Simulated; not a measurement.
# NdNi2, PBE: a self-consistent calculation at fixed positions

Program: an electronic-structure code (development build), plane waves with its own PAW datasets. The cell is a known structure type with other elements put in, at an estimated volume. It was generated, and needn't be a real material.

## Input

Lengths are in Å, energies in eV and positions fractional. Keys for the starting density, mixing and convergence are left out.

```yaml
crystal:
  lattice:
    - [1.972673, 3.416767, 0.0]
    - [-1.972673, 3.416767, 0.0]
    - [0.0, 0.0, 3.824012]
  atoms:
    - { symbol: Nd, position: [0.0, 0.0, 0.0] }
    - { symbol: Ni, position: [0.3333, 0.3334, 0.5] }
    - { symbol: Ni, position: [0.6666, 0.6667, 0.5] }
kpoints:
  mp_grid: { grid: [5, 5, 5], shift: [0.0, 0.0, 0.0] }
magnetization:
  spin_polarized: false
scf:
  occupations: { method: fermi_dirac, width: 0.124 }
  lower_state_search: "off"
hamiltonian:
  pseudopotentials: { kind: paw }
  xc: pbe
basis:
  ecutwfc: 420
```

## Result

- Free energy: -19009.9458 eV per cell, -6336.6486 eV per atom (its zero depends on the PAW datasets)
- Energy extrapolated to zero smearing: -19009.5159 eV per cell
- Valence electrons: 50
- k-points at the start of the run: 27
- Spin: not polarised

Electrons near each atom are the smooth valence density's integral over a sphere (radii in Å: Nd 1.40, Ni 1.38). The spheres may overlap, only waves up to 11 Å⁻¹ are summed, and the values aren't ionic charges.

| Atom | Electrons |
|---|---|
| Nd 1 | 11.56 |
| Ni 2 | 17.87 |
| Ni 3 | 17.87 |

Long-wave Fourier components of the smooth valence density, as the integral over the cell of the density times exp(-iG·r), in electrons:

| h k l | d, Å | Re | Im |
|---|---|---|---|
| 0 0 1 | 3.824 | -21.6 | 0.00 |
| 0 1 0 | 3.417 | -6.82 | 0.00 |
| 1 0 0 | 3.417 | -6.82 | 0.00 |
| 1 1 0 | 3.417 | -6.81 | 0.00 |
| 0 1 1 | 2.548 | 17.6 | 0.00 |
| 0 1 -1 | 2.548 | 17.6 | 0.00 |
| 1 0 1 | 2.548 | 17.6 | 0.00 |
| 1 0 -1 | 2.548 | 17.6 | 0.00 |
| 1 1 1 | 2.548 | 17.6 | 0.00 |
| 1 1 -1 | 2.548 | 17.6 | 0.00 |
| 1 -1 0 | 1.973 | 23.7 | 0.01 |
| 1 2 0 | 1.973 | 23.7 | -0.01 |
| 2 1 0 | 1.973 | 23.7 | 0.01 |
| 0 0 2 | 1.912 | 22.8 | 0.00 |

This state isn't known to be the ground state. Spin polarisation was switched off, and a magnetic state may lie much lower.
